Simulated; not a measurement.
# Yb4Cd4Au4, PBEsol: a self-consistent calculation at fixed positions

Program: an electronic-structure code (development build), plane waves with its own PAW datasets. The cell is strained, with displaced atoms. It was generated, and needn't be a real material.

## Input

Lengths are in Å, energies in eV and positions fractional. Keys for the starting density, mixing and convergence are left out.

```yaml
crystal:
  lattice:
    - [7.446528, -0.004057, 0.01955]
    - [-0.0024, 4.226492, -0.00175]
    - [0.023402, -0.00354, 8.85059]
  atoms:
    - { symbol: Yb, position: [0.043775, 0.265977, 0.704051] }
    - { symbol: Yb, position: [0.437581, 0.794417, 0.189182] }
    - { symbol: Yb, position: [0.542091, 0.178512, 0.817817] }
    - { symbol: Yb, position: [0.948612, 0.711283, 0.281924] }
    - { symbol: Cd, position: [0.144566, 0.202155, 0.032022] }
    - { symbol: Cd, position: [0.387384, 0.699226, 0.546296] }
    - { symbol: Cd, position: [0.654267, 0.316294, 0.423267] }
    - { symbol: Cd, position: [0.836749, 0.772826, 0.919623] }
    - { symbol: Au, position: [0.239605, 0.235635, 0.351574] }
    - { symbol: Au, position: [0.24664, 0.667731, 0.824245] }
    - { symbol: Au, position: [0.737864, 0.295067, 0.132262] }
    - { symbol: Au, position: [0.746246, 0.746117, 0.599852] }
kpoints:
  mp_grid: { grid: [3, 4, 2], shift: [0.0, 0.0, 0.5] }
magnetization:
  spin_polarized: false
scf:
  occupations: { method: fermi_dirac }
  lower_state_search: "off"
hamiltonian:
  pseudopotentials: { kind: paw }
  xc: pbesol
basis:
  ecutwfc: 420
```

## Result

- Free energy: -139476.3890 eV per cell, -11623.0324 eV per atom (its zero depends on the PAW datasets)
- Energy extrapolated to zero smearing: -139476.1427 eV per cell
- Valence electrons: 252
- k-points at the start of the run: 12
- Spin: not polarised

Electrons near each atom are the smooth valence density's integral over a sphere (radii in Å: Yb 1.40, Cd 1.40, Au 1.40). The spheres may overlap, only waves up to 11 Å⁻¹ are summed, and the values aren't ionic charges.

| Atom | Electrons |
|---|---|
| Yb 1 | 22.13 |
| Yb 2 | 22.03 |
| Yb 3 | 22.01 |
| Yb 4 | 22.05 |
| Cd 5 | 18.82 |
| Cd 6 | 18.87 |
| Cd 7 | 18.98 |
| Cd 8 | 18.82 |
| Au 9 | 17.88 |
| Au 10 | 18.01 |
| Au 11 | 17.94 |
| Au 12 | 17.95 |

Long-wave Fourier components of the smooth valence density, as its integral over the cell times exp(-iG·r), in electrons:

| h k l | d, Å | Re | Im |
|---|---|---|---|
| 0 0 1 | 8.851 | 2.02 | 0.05 |
| 1 0 0 | 7.446 | -3.31 | 2.80 |
| 1 0 1 | 5.713 | 17.4 | -0.01 |
| 1 0 -1 | 5.683 | 10.4 | -5.24 |
| 0 0 2 | 4.425 | -24.9 | 7.28 |
| 0 1 0 | 4.226 | -7.85 | 0.52 |
| 0 1 -1 | 3.815 | 11.2 | -10.2 |
| 1 0 2 | 3.813 | -3.01 | 11.2 |
| 0 1 1 | 3.813 | 22.8 | -5.50 |
| 1 0 -2 | 3.795 | -15.4 | 10.5 |
| 2 0 0 | 3.723 | -9.64 | -0.40 |
| 1 -1 0 | 3.677 | -1.65 | 2.18 |
| 1 1 0 | 3.674 | -12.3 | -8.23 |
| 2 0 1 | 3.438 | 18.1 | 1.11 |

This state isn't known to be the ground state.
